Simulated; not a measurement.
# K2Ni4Nb2, a composed functional: a self-consistent calculation at fixed positions

Program: an electronic-structure code (development build), plane waves with its own PAW datasets. The cell is a known structure type with other elements put in, at an estimated volume. It was generated, and needn't be a real material.

## Input

Lengths are in Å, energies in eV and positions fractional. Keys for the starting density, mixing and convergence are left out.

```yaml
crystal:
  lattice:
    - [3.080941, 0.0, 0.0]
    - [-1.54047, 2.668175, 0.0]
    - [0.0, 0.0, 15.085987]
  atoms:
    - { symbol: K, position: [0.0, 0.0, 0.0] }
    - { symbol: K, position: [0.0, 0.0, 0.5] }
    - { symbol: Ni, position: [0.3333, 0.6667, 0.152] }
    - { symbol: Ni, position: [0.6666, 0.3333, 0.652] }
    - { symbol: Ni, position: [0.3333, 0.6667, 0.348] }
    - { symbol: Ni, position: [0.6667, 0.3334, 0.848] }
    - { symbol: Nb, position: [0.0, 0.0, 0.25] }
    - { symbol: Nb, position: [0.0, 0.0, 0.75] }
kpoints:
  mp_grid: { grid: [4, 4, 1], shift: [0, 0, 0] }
magnetization:
  spin_polarized: false
scf:
  occupations: { method: cold, width: 0.14 }
hamiltonian:
  pseudopotentials: { kind: paw }
  xc:
    exchange: pbe
    correlation: pbe
    exx: { coeff: 0.186, omega: 0.226 }
basis:
  ecutwfc: 420
```

## Result

The hybrid ran on the mesh above. Its free energy and density were then corrected to a 7×7×2 mesh, by adding the change that a PBE run showed between the two meshes.

- Free energy: -35530.1059 eV per cell, -4441.2632 eV per atom (its zero depends on the PAW datasets)
- Valence electrons: 116
- k-points at the start of the run: 7
- Spin: not polarised

Electrons near each atom are the smooth valence density's integral over a sphere (radii in Å: K 1.40, Ni 1.38, Nb 1.40). The spheres may overlap, only waves up to 11 Å⁻¹ are summed, and the values aren't ionic charges.

| Atom | Electrons |
|---|---|
| K 1 | 8.01 |
| K 2 | 8.01 |
| Ni 3 | 18.19 |
| Ni 4 | 18.19 |
| Ni 5 | 18.19 |
| Ni 6 | 18.19 |
| Nb 7 | 11.97 |
| Nb 8 | 11.97 |

Long-wave Fourier components of the smooth valence density, as its integral over the cell times exp(-iG·r), in electrons:

| h k l | d, Å | Re | Im |
|---|---|---|---|
| 0 0 2 | 7.543 | -30.1 | 0.00 |
| 0 0 4 | 3.772 | -18.1 | 0.00 |
| 0 1 0 | 2.668 | -5.06 | 0.00 |
| 1 0 0 | 2.668 | -5.06 | 0.00 |
| 1 -1 0 | 2.668 | -5.07 | -0.01 |
| 0 1 1 | 2.627 | 36.2 | 0.00 |
| 0 1 -1 | 2.627 | -36.2 | 0.01 |
| 1 0 1 | 2.627 | -36.2 | 0.00 |
| 1 0 -1 | 2.627 | 36.2 | 0.01 |
| 1 -1 1 | 2.627 | 36.2 | 0.01 |
| 1 -1 -1 | 2.627 | -36.2 | -0.01 |
| 0 1 2 | 2.515 | 5.90 | -0.01 |
| 0 1 -2 | 2.515 | 5.91 | 0.01 |
| 1 0 2 | 2.515 | 5.90 | 0.01 |

This state isn't known to be the ground state.
